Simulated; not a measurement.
# Au2Ca2Sn2, PBE: a self-consistent calculation at fixed positions

Program: an electronic-structure code (development build), plane waves with its own PAW datasets. The cell is a crystal's, with a point defect. It was generated, and needn't be a real material.

## Input

Lengths are in Å, energies in eV and positions fractional. Keys for the starting density, mixing and convergence are left out.

```yaml
crystal:
  lattice:
    - [-2.453398, 3.513133, 4.019374]
    - [4.482941, 0.007337, -0.252187]
    - [2.464965, 3.519747, -4.018713]
  atoms:
    - { symbol: Au, position: [0.903618, 0.678639, 0.556585] }
    - { symbol: Ca, position: [0.494202, 0.702568, 0.053642] }
    - { symbol: Sn, position: [0.330594, 0.061179, 0.227741] }
    - { symbol: Sn, position: [0.734173, 0.970876, 0.66233] }
    - { symbol: Au, position: [0.345112, 0.360458, 0.69066] }
    - { symbol: Ca, position: [0.920469, 0.393724, 0.152202] }
kpoints:
  mp_grid: { grid: [4, 5, 4], shift: [0.0, 0.5, 0.0] }
magnetization:
  spin_polarized: false
scf:
  occupations: { method: fermi_dirac }
  lower_state_search: "off"
hamiltonian:
  pseudopotentials: { kind: paw }
  xc: pbe
basis:
  ecutwfc: 420
```

## Result

- Free energy: -41978.1228 eV per cell, -6996.3538 eV per atom (its zero depends on the PAW datasets)
- Energy extrapolated to zero smearing: -41978.0679 eV per cell
- Valence electrons: 86
- k-points at the start of the run: 42
- Spin: not polarised

Electrons near each atom are the smooth valence density's integral over a sphere (radii in Å: Au 1.40, Ca 1.40, Sn 1.40). The spheres may overlap, only waves up to 11 Å⁻¹ are summed, and the values aren't ionic charges.

| Atom | Electrons |
|---|---|
| Au 1 | 18.12 |
| Ca 2 | 9.07 |
| Sn 3 | 12.60 |
| Sn 4 | 12.80 |
| Au 5 | 17.90 |
| Ca 6 | 8.67 |

Long-wave Fourier components of the smooth valence density, as its integral over the cell times exp(-iG·r), in electrons:

| h k l | d, Å | Re | Im |
|---|---|---|---|
| 1 0 0 | 5.209 | -3.54 | 0.68 |
| 0 0 1 | 5.207 | -13.2 | 9.80 |
| 1 -1 -1 | 4.068 | 1.54 | -7.92 |
| 1 0 -1 | 3.875 | -4.81 | -5.93 |
| 0 1 1 | 3.773 | -0.57 | -11.8 |
| 1 -1 0 | 3.762 | 10.9 | -4.74 |
| 0 1 0 | 3.692 | -3.50 | 2.14 |
| 1 0 1 | 3.516 | -16.5 | -9.49 |
| 1 -1 -2 | 2.840 | -5.61 | 3.34 |
| 2 -1 -1 | 2.836 | -19.5 | 3.98 |
| 0 1 2 | 2.664 | -6.83 | 23.8 |
| 2 -1 0 | 2.657 | -16.8 | -19.0 |
| 2 0 0 | 2.604 | -3.27 | 28.1 |
| 0 0 2 | 2.603 | -7.80 | -29.4 |

This state isn't known to be the ground state.
